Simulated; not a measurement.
# Fe2Rb2S4, r2SCAN +U: a self-consistent calculation at fixed positions

Program: an electronic-structure code (development build), plane waves with its own PAW datasets. The cell matches entry 1008339 of the Crystallography Open Database, at 0.982 times its volume per atom.

## Input

Lengths are in Å, energies in eV and positions fractional. Keys for the starting density, mixing and convergence are left out.

```yaml
crystal:
  lattice:
    - [3.59023431, 5.82797969, 0.0]
    - [3.59023431, -5.82797969, 0.0]
    - [2.0221325, 0.0, -5.00496457]
  atoms:
    - { symbol: Fe, position: [0.9976, 0.0024, 0.75] }
    - { symbol: Fe, position: [0.0024, 0.9976, 0.25] }
    - { symbol: Rb, position: [0.3553, 0.6447, 0.75] }
    - { symbol: Rb, position: [0.6447, 0.3553, 0.25] }
    - { symbol: S, position: [0.2966, 0.0844, 0.9019] }
    - { symbol: S, position: [0.9156, 0.7034, 0.5981] }
    - { symbol: S, position: [0.7034, 0.9156, 0.0981] }
    - { symbol: S, position: [0.0844, 0.2966, 0.4019] }
kpoints:
  mp_grid: { grid: [3, 3, 4], shift: [0.0, 0.0, 0.5] }
magnetization:
  spin_polarized: true
scf:
  occupations: { method: fermi_dirac }
hamiltonian:
  pseudopotentials: { kind: paw }
  xc: r2scan
  hubbard:
    projectors: all-electron-ortho-atomic
    sites: [{ species: Fe, l: d, u_eff: 3.95 }]
basis:
  ecutwfc: 500
```

## Result

- Free energy: -19155.4107 eV per cell, -2394.4263 eV per atom (its zero depends on the PAW datasets)
- Energy extrapolated to zero smearing: -19155.4107 eV per cell
- Valence electrons: 74
- k-points at the start of the run: 18 (the crystal's symmetry wasn't imposed)
- Spin: collinear
- Total spin moment of the cell: about 0.0 μB

Electrons near each atom are the smooth valence density's integral over a sphere (radii in Å: Fe 1.40, Rb 1.40, S 1.32). The spheres may overlap, only waves up to 11 Å⁻¹ are summed, and the values aren't ionic charges. The spin moments are the program's own, from other spheres that don't overlap.

| Atom | Electrons | Spin moment, μB |
|---|---|---|
| Fe 1 | 15.80 | 3.58 |
| Fe 2 | 15.80 | -3.58 |
| Rb 3 | 7.46 | 0.00 |
| Rb 4 | 7.46 | 0.00 |
| S 5 | 5.46 | 0.00 |
| S 6 | 5.46 | 0.00 |
| S 7 | 5.46 | 0.00 |
| S 8 | 5.46 | 0.00 |

Long-wave Fourier components of the smooth valence density, as its integral over the cell times exp(-iG·r), in electrons:

| h k l | d, Å | Re | Im |
|---|---|---|---|
| 1 -1 0 | 5.828 | 29.8 | 0.00 |
| 0 1 0 | 5.781 | 25.5 | 0.00 |
| 1 0 0 | 5.781 | 25.5 | 0.00 |
| 0 1 1 | 4.595 | -3.37 | 0.00 |
| 1 0 1 | 4.595 | 3.37 | 0.00 |
| 1 -1 1 | 3.797 | -2.82 | 0.00 |
| 1 -1 -1 | 3.797 | 2.82 | 0.00 |
| 1 -2 0 | 3.356 | 30.5 | 0.00 |
| 2 -1 0 | 3.356 | 30.5 | 0.00 |
| 1 1 0 | 3.329 | 24.1 | 0.00 |
| 0 1 -1 | 3.291 | 14.4 | 0.00 |
| 1 0 -1 | 3.291 | -14.4 | 0.00 |
| 1 -2 -1 | 3.068 | 3.07 | 0.00 |
| 2 -1 1 | 3.068 | -3.07 | 0.00 |

This state isn't known to be the ground state.
